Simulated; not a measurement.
# Cl7Mg2Ba3, a composed functional: a self-consistent calculation at fixed positions

Program: an electronic-structure code (development build), plane waves with its own PAW datasets. The cell is a known structure type with other elements put in, then strained and with its atoms displaced. It was generated, and needn't be a real material.

## Input

Lengths are in Å, energies in eV and positions fractional. Keys for the starting density, mixing and convergence are left out.

```yaml
crystal:
  lattice:
    - [0.002084, 4.88786, 5.2e-05]
    - [4.902049, 0.002084, -0.001154]
    - [2.455071, 2.444837, -12.743781]
  atoms:
    - { symbol: Cl, position: [0.447557, 0.50516, 0.999945] }
    - { symbol: Cl, position: [0.625973, 0.120173, 0.79146] }
    - { symbol: Cl, position: [0.072843, 0.66325, 0.805857] }
    - { symbol: Cl, position: [0.403066, 0.914637, 0.198359] }
    - { symbol: Cl, position: [0.880334, 0.410404, 0.189601] }
    - { symbol: Mg, position: [0.429998, 0.356048, 0.210331] }
    - { symbol: Mg, position: [0.578859, 0.55051, 0.802826] }
    - { symbol: Ba, position: [0.267376, 0.212128, 0.633062] }
    - { symbol: Ba, position: [0.762355, 0.830464, 0.39158] }
    - { symbol: Cl, position: [0.342727, 0.339573, 0.36787] }
    - { symbol: Cl, position: [0.601713, 0.674647, 0.641088] }
    - { symbol: Ba, position: [0.02095, 0.036744, 0.005843] }
kpoints:
  mp_grid: { grid: [4, 4, 2], shift: [0.0, 0.0, 0.5] }
magnetization:
  spin_polarized: false
scf:
  occupations: { method: fermi_dirac, width: 0.0211 }
  lower_state_search: "off"
hamiltonian:
  pseudopotentials: { kind: paw }
  xc:
    exchange: { pbe: { weight: 1.0, kappa: 1.048, mu: 0.1412 } }
    correlation: lyp
basis:
  ecutwfc: 420
```

## Result

- Free energy: -28897.9310 eV per cell, -2408.1609 eV per atom (its zero depends on the PAW datasets)
- Energy extrapolated to zero smearing: -28897.9240 eV per cell
- Valence electrons: 99
- k-points at the start of the run: 16
- Spin: not polarised

Electrons near each atom are the smooth valence density's integral over a sphere (radii in Å: Cl 1.28, Mg 1.40, Ba 1.40). The spheres may overlap, only waves up to 11 Å⁻¹ are summed, and the values aren't ionic charges.

| Atom | Electrons |
|---|---|
| Cl 1 | 6.27 |
| Cl 2 | 6.36 |
| Cl 3 | 6.30 |
| Cl 4 | 6.32 |
| Cl 5 | 6.33 |
| Mg 6 | 9.81 |
| Mg 7 | 9.63 |
| Ba 8 | 7.44 |
| Ba 9 | 7.38 |
| Cl 10 | 6.37 |
| Cl 11 | 6.41 |
| Ba 12 | 7.36 |

Long-wave Fourier components of the smooth valence density, as its integral over the cell times exp(-iG·r), in electrons:

| h k l | d, Å | Re | Im |
|---|---|---|---|
| 0 0 1 | 12.743 | 7.90 | 0.94 |
| 0 0 2 | 6.372 | -21.2 | -0.29 |
| 0 1 1 | 4.814 | -12.1 | -4.00 |
| 0 1 0 | 4.813 | -12.1 | -4.92 |
| 1 0 0 | 4.800 | -20.9 | -1.36 |
| 1 0 1 | 4.800 | -3.18 | -1.67 |
| 0 0 3 | 4.248 | -2.89 | -2.53 |
| 0 1 2 | 4.247 | 2.85 | 1.74 |
| 0 1 -1 | 4.245 | 5.64 | 0.70 |
| 1 0 -1 | 4.237 | 7.40 | -0.83 |
| 1 0 2 | 4.237 | 6.71 | -0.41 |
| 0 1 3 | 3.534 | 14.4 | -2.19 |
| 0 1 -2 | 3.532 | 15.7 | 4.47 |
| 1 0 -2 | 3.528 | 19.0 | -3.80 |

This state isn't known to be the ground state.
